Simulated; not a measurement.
# SrTe, a composed functional: a self-consistent calculation at fixed positions

Program: an electronic-structure code (development build), plane waves with its own PAW datasets. The cell is a known structure type with other elements put in, at an estimated volume, with no exact symmetry. It was generated, and needn't be a real material.

## Input

Lengths are in Å, energies in eV and positions fractional. Keys for the starting density, mixing and convergence are left out.

```yaml
crystal:
  lattice:
    - [-0.08020497, 3.20966175, 3.29845413]
    - [3.11677117, 0.06572862, 3.15252055]
    - [3.16929546, 3.11625147, 0.01320532]
  atoms:
    - { symbol: Sr, position: [0.980735, 0.034023, 0.954435] }
    - { symbol: Te, position: [0.54677, 0.48446, 0.480294] }
kpoints:
  mp_grid: { grid: [5, 5, 5], shift: [0.0, 0.0, 0.0] }
magnetization:
  spin_polarized: false
scf:
  occupations: { method: methfessel_paxton, width: 0.1335 }
  lower_state_search: "off"
hamiltonian:
  pseudopotentials: { kind: paw }
  xc: { exchange: pbe, correlation: pbe }
basis:
  ecutwfc: 420
```

## Result

- Free energy: -10527.1340 eV per cell, -5263.5670 eV per atom (its zero depends on the PAW datasets)
- Energy extrapolated to zero smearing: -10527.1340 eV per cell
- Valence electrons: 26
- k-points at the start of the run: 63
- Spin: not polarised

Electrons near each atom are the smooth valence density's integral over a sphere (radii in Å: Sr 1.40, Te 1.40). The spheres may overlap, only waves up to 11 Å⁻¹ are summed, and the values aren't ionic charges.

| Atom | Electrons |
|---|---|
| Sr 1 | 8.13 |
| Te 2 | 14.34 |

Long-wave Fourier components of the smooth valence density, as its integral over the cell times exp(-iG·r), in electrons:

| h k l | d, Å | Re | Im |
|---|---|---|---|
| 1 0 0 | 3.790 | -5.03 | 4.01 |
| 1 1 1 | 3.667 | -5.45 | 1.91 |
| 0 0 1 | 3.644 | -5.51 | 0.24 |
| 0 1 0 | 3.567 | -5.37 | -2.25 |
| 1 1 0 | 3.214 | 14.8 | -2.43 |
| 0 1 1 | 3.181 | 14.6 | 2.55 |
| 1 0 1 | 3.127 | 14.1 | 0.22 |
| 1 0 -1 | 2.309 | 9.64 | -3.42 |
| 2 1 1 | 2.299 | 9.59 | -1.59 |
| 1 -1 0 | 2.238 | 9.15 | -1.65 |
| 1 1 2 | 2.222 | 9.38 | 1.69 |
| 1 2 1 | 2.216 | 9.71 | 0.11 |
| 0 1 -1 | 2.187 | 9.16 | -1.53 |
| 2 1 0 | 1.983 | -2.85 | 2.83 |

This state isn't known to be the ground state.
